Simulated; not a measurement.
# Hf2Te2Ge2, r2SCAN: a self-consistent calculation at fixed positions

Program: an electronic-structure code (development build), plane waves with its own PAW datasets. The cell is disordered. It was generated, and needn't be a real material.

## Input

Lengths are in Å, energies in eV and positions fractional. Keys for the starting density, mixing and convergence are left out.

```yaml
crystal:
  lattice:
    - [5.57698, 0.326663, 0.86683]
    - [-0.433943, 4.697838, -0.371026]
    - [0.479741, -0.036663, 5.537521]
  atoms:
    - { symbol: Hf, position: [0.491813, 0.728467, 0.301336] }
    - { symbol: Hf, position: [0.730091, 0.171234, 0.887621] }
    - { symbol: Te, position: [0.874083, 0.36061, 0.36947] }
    - { symbol: Te, position: [0.040892, 0.857365, 0.153087] }
    - { symbol: Ge, position: [0.282336, 0.150348, 0.706358] }
    - { symbol: Ge, position: [0.052088, 0.669464, 0.697909] }
kpoints:
  mp_grid: { grid: [4, 4, 4], shift: [0.5, 0.0, 0.0] }
magnetization:
  spin_polarized: false
scf:
  occupations: { method: fermi_dirac }
  lower_state_search: "off"
hamiltonian:
  pseudopotentials: { kind: paw }
  xc: r2scan
basis:
  ecutwfc: 500
```

## Result

- Free energy: -54057.9706 eV per cell, -9009.6618 eV per atom (its zero depends on the PAW datasets)
- Energy extrapolated to zero smearing: -54057.8926 eV per cell
- Valence electrons: 112
- k-points at the start of the run: 32
- Spin: not polarised

Electrons near each atom are the smooth valence density's integral over a sphere (radii in Å: Hf 1.40, Te 1.40, Ge 1.40). The spheres may overlap, only waves up to 11 Å⁻¹ are summed, and the values aren't ionic charges.

| Atom | Electrons |
|---|---|
| Hf 1 | 23.77 |
| Hf 2 | 23.80 |
| Te 3 | 14.37 |
| Te 4 | 14.34 |
| Ge 5 | 12.87 |
| Ge 6 | 13.13 |

Long-wave Fourier components of the smooth valence density, as its integral over the cell times exp(-iG·r), in electrons:

| h k l | d, Å | Re | Im |
|---|---|---|---|
| 1 0 0 | 5.490 | 5.92 | 11.3 |
| 0 0 1 | 5.380 | 1.31 | -3.80 |
| 0 1 0 | 4.711 | 8.35 | 3.25 |
| 1 0 1 | 4.392 | 6.20 | 23.4 |
| 0 1 -1 | 3.702 | -13.2 | -18.3 |
| 1 -1 0 | 3.618 | -23.5 | 2.18 |
| 1 1 0 | 3.534 | 17.0 | -5.89 |
| 1 0 -1 | 3.458 | -1.00 | 1.82 |
| 0 1 1 | 3.405 | 44.2 | -0.25 |
| 1 -1 1 | 3.363 | 16.2 | -11.5 |
| 1 1 1 | 3.080 | -14.1 | 10.1 |
| 1 1 -1 | 2.841 | 44.6 | 30.2 |
| 2 0 0 | 2.745 | 6.72 | 0.14 |
| 1 -1 -1 | 2.737 | -21.4 | 6.35 |

This state isn't known to be the ground state.
